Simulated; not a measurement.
# Ti2As2Te2, PBE: a self-consistent calculation at fixed positions

Program: an electronic-structure code (development build), plane waves with its own PAW datasets. The cell is strained, with displaced atoms. It was generated, and needn't be a real material.

## Input

Lengths are in Å, energies in eV and positions fractional. Keys for the starting density, mixing and convergence are left out.

```yaml
crystal:
  lattice:
    - [-0.061631, 5.188175, -0.016796]
    - [3.622412, -0.041951, -0.062413]
    - [1.892132, 2.593581, -6.351835]
  atoms:
    - { symbol: Ti, position: [0.132327, 0.657135, 0.772339] }
    - { symbol: Ti, position: [0.884576, 0.377736, 0.229191] }
    - { symbol: As, position: [0.272603, 0.964239, 0.998617] }
    - { symbol: As, position: [0.763617, 0.984855, 0.98675] }
    - { symbol: Te, position: [0.299344, 0.302828, 0.389441] }
    - { symbol: Te, position: [0.717646, 0.696924, 0.600316] }
kpoints:
  mp_grid: { grid: [4, 5, 3], shift: [0.0, 0.5, 0.5] }
magnetization:
  spin_polarized: false
scf:
  occupations: { method: fermi_dirac }
  lower_state_search: "off"
hamiltonian:
  pseudopotentials: { kind: paw }
  xc: pbe
basis:
  ecutwfc: 420
```

## Result

- Free energy: -28674.9770 eV per cell, -4779.1628 eV per atom (its zero depends on the PAW datasets)
- Energy extrapolated to zero smearing: -28674.9494 eV per cell
- Valence electrons: 86
- k-points at the start of the run: 31
- Spin: not polarised

Electrons near each atom are the smooth valence density's integral over a sphere (radii in Å: Ti 1.40, As 1.40, Te 1.40). The spheres may overlap, only waves up to 11 Å⁻¹ are summed, and the values aren't ionic charges.

| Atom | Electrons |
|---|---|
| Ti 1 | 11.03 |
| Ti 2 | 10.96 |
| As 3 | 14.25 |
| As 4 | 14.25 |
| Te 5 | 14.17 |
| Te 6 | 14.17 |

Long-wave Fourier components of the smooth valence density, as its integral over the cell times exp(-iG·r), in electrons:

| h k l | d, Å | Re | Im |
|---|---|---|---|
| 0 0 1 | 6.309 | 7.88 | 0.52 |
| 1 0 1 | 4.809 | 3.64 | -0.57 |
| 1 0 0 | 4.786 | 6.60 | -0.30 |
| 0 1 1 | 3.512 | 0.89 | 5.90 |
| 0 1 0 | 3.448 | 4.43 | 4.63 |
| 1 0 2 | 3.278 | 7.85 | 0.74 |
| 1 0 -1 | 3.256 | 6.88 | -0.97 |
| 0 0 2 | 3.155 | 10.8 | 2.36 |
| 1 -1 0 | 3.002 | 2.43 | -1.38 |
| 1 1 1 | 2.936 | 4.62 | 2.01 |
| 0 1 2 | 2.793 | 38.6 | 5.06 |
| 1 -1 -1 | 2.737 | -18.5 | 1.33 |
| 0 1 -1 | 2.697 | 41.5 | 0.75 |
| 1 1 2 | 2.696 | -17.9 | 0.60 |

This state isn't known to be the ground state.
